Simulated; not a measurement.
# Fe2Rb2S4, PBE: a self-consistent calculation at fixed positions

Program: an electronic-structure code (development build), plane waves with its own PAW datasets. The cell is strained, with displaced atoms. It was generated, and needn't be a real material.

## Input

Lengths are in Å, energies in eV and positions fractional. Keys for the starting density, mixing and convergence are left out.

```yaml
crystal:
  lattice:
    - [3.568073, 6.150512, -0.101513]
    - [3.38852, -6.039901, -0.027483]
    - [2.048999, 0.062937, -5.170259]
  atoms:
    - { symbol: Fe, position: [0.002318, 0.010088, 0.747976] }
    - { symbol: Fe, position: [0.008074, 0.006819, 0.23831] }
    - { symbol: Rb, position: [0.361022, 0.648216, 0.751275] }
    - { symbol: Rb, position: [0.648625, 0.355775, 0.246757] }
    - { symbol: S, position: [0.298316, 0.086846, 0.90065] }
    - { symbol: S, position: [0.914119, 0.709877, 0.622472] }
    - { symbol: S, position: [0.724146, 0.913433, 0.081927] }
    - { symbol: S, position: [0.086202, 0.285993, 0.41508] }
kpoints:
  mp_grid: { grid: [3, 3, 4], shift: [0.0, 0.0, 0.5] }
magnetization:
  spin_polarized: false
scf:
  occupations: { method: fermi_dirac }
  lower_state_search: "off"
hamiltonian:
  pseudopotentials: { kind: paw }
  xc: pbe
basis:
  ecutwfc: 420
```

## Result

- Free energy: -19109.4488 eV per cell, -2388.6811 eV per atom (its zero depends on the PAW datasets)
- Energy extrapolated to zero smearing: -19109.2919 eV per cell
- Valence electrons: 74
- k-points at the start of the run: 18
- Spin: not polarised

Electrons near each atom are the smooth valence density's integral over a sphere (radii in Å: Fe 1.40, Rb 1.40, S 1.32). The spheres may overlap, only waves up to 11 Å⁻¹ are summed, and the values aren't ionic charges.

| Atom | Electrons |
|---|---|
| Fe 1 | 16.28 |
| Fe 2 | 15.95 |
| Rb 3 | 7.45 |
| Rb 4 | 7.45 |
| S 5 | 5.33 |
| S 6 | 5.34 |
| S 7 | 5.43 |
| S 8 | 5.42 |

Long-wave Fourier components of the smooth valence density, as its integral over the cell times exp(-iG·r), in electrons:

| h k l | d, Å | Re | Im |
|---|---|---|---|
| 1 -1 0 | 6.093 | 31.6 | 0.35 |
| 1 0 0 | 5.736 | 26.2 | -0.54 |
| 0 1 0 | 5.623 | 26.2 | -1.44 |
| 0 0 1 | 5.131 | 1.52 | 1.35 |
| 1 0 1 | 4.734 | 4.26 | 0.72 |
| 0 1 1 | 4.634 | -3.59 | 0.85 |
| 1 -1 1 | 3.947 | -2.26 | -0.28 |
| 1 -1 -1 | 3.903 | 4.12 | -0.69 |
| 2 -1 0 | 3.470 | 31.8 | 0.15 |
| 1 -2 0 | 3.396 | 31.3 | 1.63 |
| 1 1 1 | 3.366 | 0.33 | -0.11 |
| 1 0 -1 | 3.294 | -12.8 | 0.48 |
| 0 1 -1 | 3.286 | 15.2 | 0.29 |
| 2 -1 1 | 3.219 | -2.32 | 0.36 |

This state isn't known to be the ground state.
